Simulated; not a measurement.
# Fe2As2, PBE: a self-consistent calculation at fixed positions

Program: an electronic-structure code (development build), plane waves with its own PAW datasets. The cell is a known structure type with other elements put in, at an estimated volume. It was generated, and needn't be a real material.

## Input

Lengths are in Å, energies in eV and positions fractional. Keys for the starting density, mixing and convergence are left out.

```yaml
crystal:
  lattice:
    - [5.10542028, 2.55271014, 2.55271014]
    - [2.55271014, 5.10542028, 2.55271014]
    - [2.55271014, 2.55271014, 5.10542028]
  atoms:
    - { symbol: Fe, position: [0.0, 0.0, 0.0], spin: 5.0 }
    - { symbol: Fe, position: [0.5, 0.5, 0.5], spin: 5.0 }
    - { symbol: As, position: [0.25, 0.25, 0.25] }
    - { symbol: As, position: [0.75, 0.75, 0.75] }
kpoints:
  mp_grid: { grid: [6, 6, 6], shift: [0.5, 0.5, 0.5] }
magnetization:
  spin_polarized: true
scf:
  occupations: { method: fermi_dirac }
hamiltonian:
  pseudopotentials: { kind: paw }
  xc: pbe
basis:
  ecutwfc: 420
```

## Result

- Free energy: -18672.3435 eV per cell, -4668.0859 eV per atom (its zero depends on the PAW datasets)
- Energy extrapolated to zero smearing: -18672.2391 eV per cell
- Valence electrons: 62
- k-points at the start of the run: 28
- Spin: collinear
- Total spin moment of the cell: about 5.2 μB

Electrons near each atom are the smooth valence density's integral over a sphere (radii in Å: Fe 1.40, As 1.40). The spheres may overlap, only waves up to 11 Å⁻¹ are summed, and the values aren't ionic charges. The spin moments are the program's own, from other spheres that don't overlap.

| Atom | Electrons | Spin moment, μB |
|---|---|---|
| Fe 1 | 15.47 | 2.58 |
| Fe 2 | 15.47 | 2.58 |
| As 3 | 14.15 | -0.04 |
| As 4 | 14.15 | -0.04 |

Long-wave Fourier components of the smooth valence density, as its integral over the cell times exp(-iG·r), in electrons:

| h k l | d, Å | Re | Im |
|---|---|---|---|
| 2 2 2 | 2.948 | 2.71 | 0.00 |
| 0 1 1 | 2.948 | 2.71 | 0.00 |
| 1 0 1 | 2.948 | 2.71 | 0.00 |
| 1 1 0 | 2.948 | 2.71 | 0.00 |
| 1 1 2 | 2.553 | 38.3 | 0.00 |
| 1 2 1 | 2.553 | 38.3 | 0.00 |
| 2 1 1 | 2.553 | 38.3 | 0.00 |
| 2 3 3 | 1.805 | 27.9 | 0.00 |
| 3 2 3 | 1.805 | 27.9 | 0.00 |
| 3 3 2 | 1.805 | 27.9 | 0.00 |
| 0 1 -1 | 1.805 | 27.9 | 0.00 |
| 1 0 -1 | 1.805 | 27.9 | 0.00 |
| 1 -1 0 | 1.805 | 27.9 | 0.00 |
| 0 0 2 | 1.539 | 1.90 | 0.00 |

This state isn't known to be the ground state.
